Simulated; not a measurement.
# BaAs2O8Zr, PBE: a self-consistent calculation at fixed positions

Program: an electronic-structure code (development build), plane waves with its own PAW datasets. The cell is a known structure type with other elements put in, then strained and with its atoms displaced. It was generated, and needn't be a real material.

## Input

Lengths are in Å, energies in eV and positions fractional. Keys for the starting density, mixing and convergence are left out.

```yaml
crystal:
  lattice:
    - [5.361086, 0.068208, -0.071385]
    - [-2.621473, 4.385903, 0.09109]
    - [-0.107006, 0.095886, 7.922999]
  atoms:
    - { symbol: Ba, position: [0.006668, 0.001059, 0.998955] }
    - { symbol: As, position: [0.331852, 0.669692, 0.737336] }
    - { symbol: As, position: [0.673013, 0.33943, 0.266687] }
    - { symbol: O, position: [0.327891, 0.661637, 0.931893] }
    - { symbol: O, position: [0.666476, 0.339365, 0.070316] }
    - { symbol: Zr, position: [0.990465, 0.995401, 0.500959] }
    - { symbol: O, position: [0.168287, 0.352306, 0.661236] }
    - { symbol: O, position: [0.657244, 0.830771, 0.669272] }
    - { symbol: O, position: [0.175806, 0.829383, 0.664056] }
    - { symbol: O, position: [0.340329, 0.170249, 0.332585] }
    - { symbol: O, position: [0.833733, 0.65733, 0.33094] }
    - { symbol: O, position: [0.822964, 0.17404, 0.337817] }
kpoints:
  mp_grid: { grid: [4, 4, 3], shift: [0.0, 0.0, 0.5] }
magnetization:
  spin_polarized: false
scf:
  occupations: { method: fermi_dirac }
  lower_state_search: "off"
hamiltonian:
  pseudopotentials: { kind: paw }
  xc: pbe
basis:
  ecutwfc: 420
```

## Result

- Free energy: -24386.5414 eV per cell, -2032.2118 eV per atom (its zero depends on the PAW datasets)
- Energy extrapolated to zero smearing: -24386.5414 eV per cell
- Valence electrons: 100
- k-points at the start of the run: 26
- Spin: not polarised

Electrons near each atom are the smooth valence density's integral over a sphere (radii in Å: Ba 1.40, As 1.40, O 0.95, Zr 1.40). The spheres may overlap, only waves up to 11 Å⁻¹ are summed, and the values aren't ionic charges.

| Atom | Electrons |
|---|---|
| Ba 1 | 7.27 |
| As 2 | 19.24 |
| As 3 | 19.29 |
| O 4 | 5.95 |
| O 5 | 5.93 |
| Zr 6 | 10.51 |
| O 7 | 6.07 |
| O 8 | 5.96 |
| O 9 | 6.10 |
| O 10 | 5.91 |
| O 11 | 6.14 |
| O 12 | 6.12 |

Long-wave Fourier components of the smooth valence density, as its integral over the cell times exp(-iG·r), in electrons:

| h k l | d, Å | Re | Im |
|---|---|---|---|
| 0 0 1 | 7.919 | -11.8 | -0.01 |
| 1 0 0 | 4.636 | 1.77 | 0.23 |
| 1 -1 0 | 4.529 | -0.03 | -0.17 |
| 0 1 0 | 4.418 | 0.11 | 0.64 |
| 1 0 -1 | 4.019 | -40.2 | -0.55 |
| 1 -1 -1 | 3.994 | 24.7 | 0.01 |
| 1 0 1 | 3.983 | 23.5 | -1.04 |
| 0 0 2 | 3.959 | -18.0 | 0.31 |
| 0 1 1 | 3.900 | -39.7 | 0.88 |
| 1 -1 1 | 3.872 | -39.1 | -0.93 |
| 0 1 -1 | 3.817 | 22.8 | -0.41 |
| 1 -1 -2 | 3.035 | 10.3 | 0.74 |
| 1 0 -2 | 3.027 | 18.8 | -0.19 |
| 1 0 2 | 2.996 | 9.35 | -0.40 |

This state isn't known to be the ground state.
